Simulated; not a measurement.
# Y8Ir2, PBE: a self-consistent calculation at fixed positions

Program: an electronic-structure code (development build), plane waves with its own PAW datasets. The cell is disordered. It was generated, and needn't be a real material.

## Input

Lengths are in Å, energies in eV and positions fractional. Keys for the starting density, mixing and convergence are left out.

```yaml
crystal:
  lattice:
    - [6.819809, 0.688351, -1.450889]
    - [0.241895, 7.360961, 0.222208]
    - [1.706344, 0.541729, 6.456473]
  atoms:
    - { symbol: "Y", position: [0.911493, 0.650368, 0.74461] }
    - { symbol: "Y", position: [0.60415, 0.858491, 0.387818] }
    - { symbol: "Y", position: [0.069616, 0.579307, 0.216918] }
    - { symbol: "Y", position: [0.092606, 0.975943, 0.419849] }
    - { symbol: "Y", position: [0.467404, 0.552846, 0.903415] }
    - { symbol: "Y", position: [0.848061, 0.244723, 0.050133] }
    - { symbol: "Y", position: [0.299382, 0.003267, 0.862222] }
    - { symbol: "Y", position: [0.697885, 0.245617, 0.577281] }
    - { symbol: Ir, position: [0.380962, 0.224699, 0.207427] }
    - { symbol: Ir, position: [0.249534, 0.37775, 0.602354] }
kpoints:
  mp_grid: { grid: [3, 3, 3], shift: [0.5, 0.0, 0.0] }
magnetization:
  spin_polarized: false
scf:
  occupations: { method: fermi_dirac }
  lower_state_search: "off"
hamiltonian:
  pseudopotentials: { kind: paw }
  xc: pbe
basis:
  ecutwfc: 420
```

## Result

- Free energy: -54658.3437 eV per cell, -5465.8344 eV per atom (its zero depends on the PAW datasets)
- Energy extrapolated to zero smearing: -54658.1002 eV per cell
- Valence electrons: 122
- k-points at the start of the run: 14
- Spin: not polarised

Electrons near each atom are the smooth valence density's integral over a sphere (radii in Å: Y 1.40, Ir 1.40). The spheres may overlap, only waves up to 11 Å⁻¹ are summed, and the values aren't ionic charges.

| Atom | Electrons |
|---|---|
| Y 1 | 8.84 |
| Y 2 | 8.74 |
| Y 3 | 8.80 |
| Y 4 | 8.85 |
| Y 5 | 8.83 |
| Y 6 | 8.80 |
| Y 7 | 8.75 |
| Y 8 | 8.76 |
| Ir 9 | 15.67 |
| Ir 10 | 15.64 |

Long-wave Fourier components of the smooth valence density, as its integral over the cell times exp(-iG·r), in electrons:

| h k l | d, Å | Re | Im |
|---|---|---|---|
| 0 1 0 | 7.265 | -6.21 | -21.2 |
| 1 0 0 | 6.946 | -4.05 | -18.7 |
| 0 0 1 | 6.647 | -7.52 | -2.04 |
| 1 1 0 | 5.346 | -14.2 | 13.0 |
| 0 1 1 | 5.204 | -10.4 | -11.2 |
| 1 0 1 | 4.907 | -5.91 | 2.71 |
| 1 -1 0 | 4.748 | 5.28 | -8.27 |
| 1 0 -1 | 4.704 | -1.80 | -0.32 |
| 0 1 -1 | 4.651 | 1.53 | 11.4 |
| 1 1 1 | 4.422 | 13.7 | -4.78 |
| 1 1 -1 | 3.950 | 1.61 | -17.4 |
| 1 -1 -1 | 3.948 | -4.98 | -9.68 |
| 1 -1 1 | 3.785 | -8.17 | -3.82 |
| 0 2 0 | 3.633 | -5.64 | -0.03 |

This state isn't known to be the ground state.
